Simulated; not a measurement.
# N8Si4Fe4, a composed functional: a self-consistent calculation at fixed positions

Program: an electronic-structure code (development build), plane waves with its own PAW datasets. The cell is disordered. It was generated, and needn't be a real material.

## Input

Lengths are in Å, energies in eV and positions fractional. Keys for the starting density, mixing and convergence are left out.

```yaml
crystal:
  lattice:
    - [5.009872, -0.23467, 1.62628]
    - [-0.156021, 6.502988, 0.308884]
    - [-0.002611, 1.020849, 5.866434]
  atoms:
    - { symbol: "N", position: [0.469748, 0.603264, 0.87951] }
    - { symbol: "N", position: [0.956083, 0.644808, 0.14925] }
    - { symbol: "N", position: [0.774214, 0.529897, 0.968458] }
    - { symbol: "N", position: [0.712848, 0.391965, 0.345169] }
    - { symbol: "N", position: [0.409277, 0.211271, 0.574844] }
    - { symbol: "N", position: [0.151678, 0.646479, 0.776866] }
    - { symbol: "N", position: [0.580797, 0.115044, 0.983505] }
    - { symbol: "N", position: [0.758542, 0.83844, 0.979886] }
    - { symbol: Si, position: [0.347918, 0.916518, 0.846394] }
    - { symbol: Si, position: [0.345471, 0.535236, 0.458135] }
    - { symbol: Si, position: [0.984822, 0.970994, 0.177506] }
    - { symbol: Si, position: [0.991786, 0.279556, 0.849405] }
    - { symbol: Fe, position: [0.857202, 0.645277, 0.553495] }
    - { symbol: Fe, position: [0.473486, 0.935441, 0.386517] }
    - { symbol: Fe, position: [0.840821, 0.057197, 0.594383] }
    - { symbol: Fe, position: [0.175741, 0.34145, 0.188084] }
kpoints:
  mp_grid: { grid: [4, 3, 3], shift: [0.5, 0.0, 0.5] }
magnetization:
  spin_polarized: false
scf:
  occupations: { method: fermi_dirac }
  lower_state_search: "off"
hamiltonian:
  pseudopotentials: { kind: paw }
  xc:
    exchange: { pbe: { weight: 1.0, kappa: 1.205, mu: 0.2642 } }
    correlation: pbe
basis:
  ecutwfc: 420
```

## Result

- Free energy: -23662.0220 eV per cell, -1478.8764 eV per atom (its zero depends on the PAW datasets)
- Energy extrapolated to zero smearing: -23661.6861 eV per cell
- Valence electrons: 120
- k-points at the start of the run: 18
- Spin: not polarised

Electrons near each atom are the smooth valence density's integral over a sphere (radii in Å: N 1.02, Si 1.40, Fe 1.40). The spheres may overlap, only waves up to 11 Å⁻¹ are summed, and the values aren't ionic charges.

| Atom | Electrons |
|---|---|
| N 1 | 4.50 |
| N 2 | 4.54 |
| N 3 | 4.50 |
| N 4 | 4.46 |
| N 5 | 4.57 |
| N 6 | 4.58 |
| N 7 | 4.52 |
| N 8 | 4.46 |
| Si 9 | 3.43 |
| Si 10 | 3.29 |
| Si 11 | 3.54 |
| Si 12 | 3.31 |
| Fe 13 | 15.37 |
| Fe 14 | 15.34 |
| Fe 15 | 15.38 |
| Fe 16 | 15.32 |

Long-wave Fourier components of the smooth valence density, as the integral over the cell of the density times exp(-iG·r), in electrons:

| h k l | d, Å | Re | Im |
|---|---|---|---|
| 0 1 0 | 6.305 | 2.13 | 4.00 |
| 0 0 1 | 5.515 | -15.8 | -4.57 |
| 1 0 0 | 4.997 | 5.71 | 13.5 |
| 0 1 1 | 4.770 | -22.8 | -1.63 |
| 1 0 1 | 4.470 | -12.2 | -7.79 |
| 1 -1 0 | 4.180 | -3.31 | 6.59 |
| 1 1 1 | 3.804 | -5.48 | 17.8 |
| 0 1 -1 | 3.724 | -3.89 | -7.38 |
| 1 1 0 | 3.697 | -27.1 | 7.31 |
| 1 -1 1 | 3.507 | 9.00 | 7.31 |
| 1 0 -1 | 3.231 | 13.3 | -15.6 |
| 1 -1 -1 | 3.179 | 2.08 | 1.38 |
| 0 2 0 | 3.153 | 9.50 | -8.20 |
| 0 2 1 | 3.081 | 19.9 | 9.54 |

This state isn't known to be the ground state. Spin polarisation was switched off, and a magnetic state may lie much lower.
